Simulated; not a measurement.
# Na6S8Sb2, r2SCAN: a self-consistent calculation at fixed positions

Program: an electronic-structure code (development build), plane waves with its own PAW datasets. The cell is a known structure type with other elements put in, at an estimated volume, with no exact symmetry. It was generated, and needn't be a real material.

## Input

Lengths are in Å, energies in eV and positions fractional. Keys for the starting density, mixing and convergence are left out.

```yaml
crystal:
  lattice:
    - [7.31421895, -0.10810839, 0.02900127]
    - [-0.10810839, 6.73723496, 0.11796884]
    - [0.02950388, 0.12001503, 7.3842672]
  atoms:
    - { symbol: Na, position: [0.009104, 0.50207, 0.066736] }
    - { symbol: Na, position: [0.498104, 0.047053, 0.952392] }
    - { symbol: Na, position: [0.484299, 0.007964, 0.488511] }
    - { symbol: Na, position: [0.012724, 0.523289, 0.550186] }
    - { symbol: Na, position: [0.036319, 0.051745, 0.500031] }
    - { symbol: Na, position: [0.519254, 0.473488, 0.996526] }
    - { symbol: S, position: [0.186588, 0.179938, 0.188974] }
    - { symbol: S, position: [0.134178, 0.785115, 0.820411] }
    - { symbol: S, position: [0.787514, 0.807497, 0.210474] }
    - { symbol: S, position: [0.852869, 0.228474, 0.800074] }
    - { symbol: S, position: [0.724939, 0.294295, 0.354145] }
    - { symbol: S, position: [0.687325, 0.664422, 0.703777] }
    - { symbol: S, position: [0.288834, 0.650815, 0.311362] }
    - { symbol: S, position: [0.361309, 0.303841, 0.710138] }
    - { symbol: Sb, position: [0.950051, 0.032644, 0.000114] }
    - { symbol: Sb, position: [0.514567, 0.497132, 0.504303] }
kpoints:
  mp_grid: { grid: [3, 3, 3], shift: [0.5, 0.5, 0.5] }
magnetization:
  spin_polarized: false
scf:
  occupations: { method: methfessel_paxton, width: 0.0222 }
  lower_state_search: "off"
hamiltonian:
  pseudopotentials: { kind: paw }
  xc: r2scan
basis:
  ecutwfc: 500
```

## Result

- Free energy: -29188.6179 eV per cell, -1824.2886 eV per atom (its zero depends on the PAW datasets)
- Energy extrapolated to zero smearing: -29188.6179 eV per cell
- Valence electrons: 132
- k-points at the start of the run: 14
- Spin: not polarised

Electrons near each atom are the smooth valence density's integral over a sphere (radii in Å: Na 1.40, S 1.32, Sb 1.40). The spheres may overlap, only waves up to 11 Å⁻¹ are summed, and the values aren't ionic charges.

| Atom | Electrons |
|---|---|
| Na 1 | 8.32 |
| Na 2 | 8.21 |
| Na 3 | 8.24 |
| Na 4 | 8.27 |
| Na 5 | 8.24 |
| Na 6 | 8.24 |
| S 7 | 5.33 |
| S 8 | 5.25 |
| S 9 | 5.26 |
| S 10 | 5.59 |
| S 11 | 5.34 |
| S 12 | 5.42 |
| S 13 | 5.27 |
| S 14 | 5.50 |
| Sb 15 | 13.37 |
| Sb 16 | 13.41 |

Long-wave Fourier components of the smooth valence density, as the integral over the cell of the density times exp(-iG·r), in electrons:

| h k l | d, Å | Re | Im |
|---|---|---|---|
| 0 0 1 | 7.381 | -1.51 | 2.49 |
| 1 0 0 | 7.311 | 1.79 | 3.72 |
| 0 1 0 | 6.732 | -3.85 | -9.35 |
| 1 0 1 | 5.217 | 12.1 | 0.52 |
| 1 0 -1 | 5.172 | 14.5 | 7.10 |
| 0 1 1 | 5.060 | 13.8 | -2.73 |
| 1 -1 0 | 5.031 | 11.5 | -1.45 |
| 0 1 -1 | 4.892 | 11.0 | -2.24 |
| 1 1 0 | 4.878 | 12.0 | 1.37 |
| 1 -1 -1 | 4.195 | -4.19 | 3.41 |
| 1 1 1 | 4.128 | -0.85 | 7.82 |
| 1 -1 1 | 4.120 | 5.96 | 3.40 |
| 1 1 -1 | 4.013 | 0.72 | 5.71 |
| 0 0 2 | 3.690 | 37.6 | -1.88 |

This state isn't known to be the ground state.
